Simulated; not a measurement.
# Cr8O16H8, a composed functional: a self-consistent calculation at fixed positions

Program: an electronic-structure code (development build), plane waves with its own PAW datasets. The cell is strained, with displaced atoms. It was generated, and needn't be a real material.

## Input

Lengths are in Å, energies in eV and positions fractional. Keys for the starting density, mixing and convergence are left out.

```yaml
crystal:
  lattice:
    - [5.092522, 4.250186, -3.066516]
    - [-0.083791, 4.328988, 3.043922]
    - [5.174585, -4.390597, 2.996192]
  atoms:
    - { symbol: Cr, position: [0.308632, 0.636941, 0.683928] }
    - { symbol: Cr, position: [0.063162, 0.133743, 0.944373] }
    - { symbol: Cr, position: [0.807577, 0.630251, 0.203455] }
    - { symbol: Cr, position: [0.55834, 0.128609, 0.443246] }
    - { symbol: Cr, position: [0.055476, 0.120111, 0.446281] }
    - { symbol: Cr, position: [0.577414, 0.14704, 0.941097] }
    - { symbol: Cr, position: [0.319825, 0.649011, 0.191691] }
    - { symbol: Cr, position: [0.811646, 0.589954, 0.675447] }
    - { symbol: O, position: [0.032992, 0.745199, 0.308398] }
    - { symbol: O, position: [0.542111, 0.708506, 0.796063] }
    - { symbol: O, position: [0.27846, 0.198615, 0.04652] }
    - { symbol: O, position: [0.763083, 0.245329, 0.536017] }
    - { symbol: O, position: [0.159959, 0.016192, 0.656849] }
    - { symbol: O, position: [0.668207, 0.026664, 0.161368] }
    - { symbol: O, position: [0.414211, 0.511014, 0.390657] }
    - { symbol: O, position: [0.925795, 0.500184, 0.897363] }
    - { symbol: O, position: [0.297885, 0.024997, 0.330919] }
    - { symbol: O, position: [0.052866, 0.510561, 0.549146] }
    - { symbol: O, position: [0.838937, 0.006477, 0.782765] }
    - { symbol: O, position: [0.552043, 0.50356, 0.036171] }
    - { symbol: O, position: [0.419661, 0.236961, 0.675286] }
    - { symbol: O, position: [0.183256, 0.75465, 0.957787] }
    - { symbol: O, position: [0.945388, 0.243267, 0.176591] }
    - { symbol: O, position: [0.679143, 0.704321, 0.420017] }
    - { symbol: H, position: [0.04464, 0.581246, 0.448589] }
    - { symbol: H, position: [0.570307, 0.612791, 0.978748] }
    - { symbol: H, position: [0.305249, 0.103837, 0.200973] }
    - { symbol: H, position: [0.798865, 0.103299, 0.699501] }
    - { symbol: H, position: [0.343166, 0.157064, 0.703438] }
    - { symbol: H, position: [0.101093, 0.616772, 0.936324] }
    - { symbol: H, position: [0.836413, 0.155117, 0.190653] }
    - { symbol: H, position: [0.609108, 0.624235, 0.41102] }
kpoints:
  mp_grid: { grid: [3, 4, 3], shift: [0.0, 0.5, 0.5] }
magnetization:
  spin_polarized: false
scf:
  occupations: { method: methfessel_paxton, width: 0.0117 }
  lower_state_search: "off"
hamiltonian:
  pseudopotentials: { kind: paw }
  xc: { exchange: { rpw86: 0.26, pbe: 0.74 }, correlation: lda }
basis:
  ecutwfc: 420
```

## Result

- Free energy: -36625.5283 eV per cell, -1144.5478 eV per atom (its zero depends on the PAW datasets)
- Energy extrapolated to zero smearing: -36625.5283 eV per cell
- Valence electrons: 216
- k-points at the start of the run: 18
- Spin: not polarised

Electrons near each atom are the smooth valence density's integral over a sphere (radii in Å: Cr 1.40, O 0.95, H 0.66). The spheres may overlap, only waves up to 11 Å⁻¹ are summed, and the values aren't ionic charges.

| Atom | Electrons |
|---|---|
| Cr 1 | 13.42 |
| Cr 2 | 14.24 |
| Cr 3 | 13.88 |
| Cr 4 | 13.92 |
| Cr 5 | 13.98 |
| Cr 6 | 13.69 |
| Cr 7 | 13.82 |
| Cr 8 | 13.81 |
| O 9 | 5.69 |
| O 10 | 5.66 |
| O 11 | 5.72 |
| O 12 | 5.77 |
| O 13 | 5.68 |
| O 14 | 5.66 |
| O 15 | 5.67 |
| O 16 | 5.66 |
| O 17 | 5.84 |
| O 18 | 6.01 |
| O 19 | 5.94 |
| O 20 | 6.12 |
| O 21 | 6.06 |
| O 22 | 5.87 |
| O 23 | 5.92 |
| O 24 | 6.21 |
| H 25 | 1.26 |
| H 26 | 1.51 |
| H 27 | 0.79 |
| H 28 | 1.28 |
| H 29 | 1.52 |
| H 30 | 0.97 |
| H 31 | 0.96 |
| H 32 | 1.99 |

Long-wave Fourier components of the smooth valence density, as the integral over the cell of the density times exp(-iG·r), in electrons:

| h k l | d, Å | Re | Im |
|---|---|---|---|
| 0 0 1 | 7.154 | -4.16 | -1.71 |
| 1 0 0 | 7.119 | 1.46 | 0.35 |
| 1 0 1 | 5.132 | -1.20 | 0.23 |
| 0 1 0 | 4.977 | -1.79 | -3.39 |
| 1 0 -1 | 4.965 | -0.66 | -2.97 |
| 0 1 -1 | 4.708 | -2.57 | 0.65 |
| 1 1 0 | 4.590 | 6.72 | -7.16 |
| 1 1 -1 | 4.323 | 3.72 | -3.11 |
| 1 -1 0 | 3.708 | -0.33 | -5.32 |
| 0 1 1 | 3.658 | 5.42 | -3.37 |
| 1 -1 1 | 3.623 | 0.73 | 2.67 |
| 0 0 2 | 3.577 | 3.11 | -0.04 |
| 2 0 0 | 3.560 | 0.58 | -1.94 |
| 1 1 1 | 3.525 | 3.77 | 1.06 |

This state isn't known to be the ground state. Spin polarisation was switched off, and a magnetic state may lie much lower.
